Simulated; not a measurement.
# Si2CeCu2, PBE +U with spin-orbit coupling: a self-consistent calculation at fixed positions

Program: an electronic-structure code (development build), plane waves with its own PAW datasets. The cell is a known structure type with other elements put in, then strained and with its atoms displaced. It was generated, and needn't be a real material.

## Input

Lengths are in Å, energies in eV and positions fractional. Keys for the starting density, mixing and convergence are left out.

```yaml
crystal:
  lattice:
    - [0.04728, 4.085499, -0.03216]
    - [4.094301, 0.04728, 0.039394]
    - [2.021444, 2.106675, -5.179787]
  atoms:
    - { symbol: Si, position: [0.431829, 0.30983, 0.266419] }
    - { symbol: Si, position: [0.619425, 0.603241, 0.711143] }
    - { symbol: Ce, position: [0.927602, 0.929022, 0.050207] }
    - { symbol: Cu, position: [0.757791, 0.248487, 0.438466] }
    - { symbol: Cu, position: [0.213695, 0.748312, 0.513123] }
kpoints:
  mp_grid: { grid: [5, 5, 4], shift: [0.0, 0.0, 0.5] }
magnetization:
  noncollinear: true
  spin_orbit: true
scf:
  occupations: { method: fermi_dirac }
hamiltonian:
  pseudopotentials: { kind: paw_fr }
  xc: pbe
  hubbard:
    projectors: all-electron-ortho-atomic
    sites: [{ species: Ce, l: f, u_eff: 3.26 }]
    double_counting: amf
basis:
  ecutwfc: 420
```

## Result

- Free energy: -21105.1141 eV per cell, -4221.0228 eV per atom (its zero depends on the PAW datasets)
- Energy extrapolated to zero smearing: -21105.0450 eV per cell
- Valence electrons: 58
- k-points at the start of the run: 50
- Spin: spinor wavefunctions, with every site's spin moment under 0.01 μB

Electrons near each atom are the smooth valence density's integral over a sphere (radii in Å: Si 1.40, Ce 1.40, Cu 1.40). The spheres may overlap, only waves up to 11 Å⁻¹ are summed, and the values aren't ionic charges.

| Atom | Electrons |
|---|---|
| Si 1 | 4.13 |
| Si 2 | 3.42 |
| Ce 3 | 9.43 |
| Cu 4 | 19.15 |
| Cu 5 | 18.94 |

Eigenvalues of the Hubbard occupation matrices (spin and orbital together):

- Ce 3 4f: 0.01 0.01 0.01 0.01 0.01 0.01 0.02 0.02 0.02 0.02 0.03 0.03 0.51 0.51

Long-wave Fourier components of the smooth valence density, as its integral over the cell times exp(-iG·r), in electrons:

| h k l | d, Å | Re | Im |
|---|---|---|---|
| 0 0 1 | 5.182 | -26.0 | -7.81 |
| 0 1 0 | 3.832 | 3.64 | 2.20 |
| 1 0 1 | 3.821 | 7.93 | 1.82 |
| 0 1 1 | 3.782 | -3.33 | -1.22 |
| 1 0 0 | 3.779 | 7.08 | 3.72 |
| 1 1 1 | 2.925 | -22.2 | -4.42 |
| 1 -1 0 | 2.858 | -22.4 | -3.02 |
| 0 1 -1 | 2.666 | 10.3 | 1.89 |
| 1 0 2 | 2.659 | -3.23 | -4.15 |
| 1 0 -1 | 2.617 | -6.53 | 2.81 |
| 0 1 2 | 2.615 | 16.1 | 3.62 |
| 0 0 2 | 2.591 | 24.4 | 4.98 |
| 1 1 0 | 2.550 | 28.5 | 5.26 |
| 1 1 2 | 2.545 | 25.9 | 10.7 |

A later search on this cell and these settings reached a state 160 meV per atom lower, so the state above isn't the ground state. An open f shell has many self-consistent states, and a run often ends in a higher one.
